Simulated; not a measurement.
# Nd2P2, PBE: a self-consistent calculation at fixed positions

Program: an electronic-structure code (development build), plane waves with its own PAW datasets. The cell is a known structure type with other elements put in, at an estimated volume. It was generated, and needn't be a real material.

## Input

Lengths are in Å, energies in eV and positions fractional. Keys for the starting density, mixing and convergence are left out.

```yaml
crystal:
  lattice:
    - [0.0, 2.932876, 2.932876]
    - [2.932876, 0.0, 2.932876]
    - [5.865752, 5.865752, 0.0]
  atoms:
    - { symbol: Nd, position: [0.0, 0.0, 0.0], spin: 2.3, spin_axis: [0.0, 0.0, 1.0] }
    - { symbol: P, position: [0.5, 0.5, 0.25] }
    - { symbol: Nd, position: [0.0, 0.0, 0.5], spin: 2.3, spin_axis: [0.99248, 0.0, 0.12239] }
    - { symbol: P, position: [0.5, 0.5, 0.75] }
kpoints:
  mp_grid: { grid: [5, 5, 3], shift: [0.0, 0.0, 0.5] }
magnetization:
  noncollinear: true
  spin_orbit: false
scf:
  occupations: { method: fermi_dirac, width: 0.0559 }
hamiltonian:
  pseudopotentials: { kind: paw }
  xc: pbe
basis:
  ecutwfc: 420
```

## Result

The moments were held by a constraint that the input above leaves out: spin_locking {"lock_directions": true}.

- Free energy: -16179.1931 eV per cell, -4044.7983 eV per atom (its zero depends on the PAW datasets)
- Energy extrapolated to zero smearing: -16179.1848 eV per cell
- Valence electrons: 38
- k-points at the start of the run: 24
- Spin: spinor wavefunctions
- Total spin moment of the cell: about (3.0, 0.0, 3.4) μB

Electrons near each atom are the smooth valence density's integral over a sphere (radii in Å: Nd 1.40, P 1.39). The spheres may overlap, only waves up to 11 Å⁻¹ are summed, and the values aren't ionic charges. The spin moments are the program's own, under a smooth weight round each atom that overlaps its neighbours', so an atom can show some of a neighbour's spin and they needn't add up to the total.

| Atom | Electrons | Spin moment (x, y, z), μB |
|---|---|---|
| Nd 1 | 11.50 | 0.00, 0.00, 2.88 |
| P 2 | 4.55 | -0.04, 0.00, -0.04 |
| Nd 3 | 11.50 | 2.85, 0.00, 0.35 |
| P 4 | 4.55 | -0.04, 0.00, -0.04 |

Long-wave Fourier components of the smooth valence density, as its integral over the cell times exp(-iG·r), in electrons:

| h k l | d, Å | Re | Im |
|---|---|---|---|
| 0 0 2 | 3.387 | 10.3 | 0.00 |
| 0 1 0 | 3.387 | 10.3 | 0.00 |
| 1 0 0 | 3.387 | 10.3 | 0.00 |
| 1 1 2 | 3.387 | 10.3 | 0.00 |
| 0 1 2 | 2.933 | 16.2 | 0.00 |
| 1 0 2 | 2.933 | 16.2 | 0.00 |
| 1 1 0 | 2.933 | 16.2 | 0.00 |
| 0 1 -2 | 2.074 | 7.71 | 0.00 |
| 1 0 -2 | 2.074 | 7.71 | 0.00 |
| 1 1 4 | 2.074 | 7.71 | 0.00 |
| 1 2 2 | 2.074 | 7.71 | 0.00 |
| 1 -1 0 | 2.074 | 7.71 | 0.00 |
| 2 1 2 | 2.074 | 7.71 | 0.00 |
| 0 1 4 | 1.769 | 4.51 | 0.00 |

An open f shell has many self-consistent states, and a run often ends in a higher one.
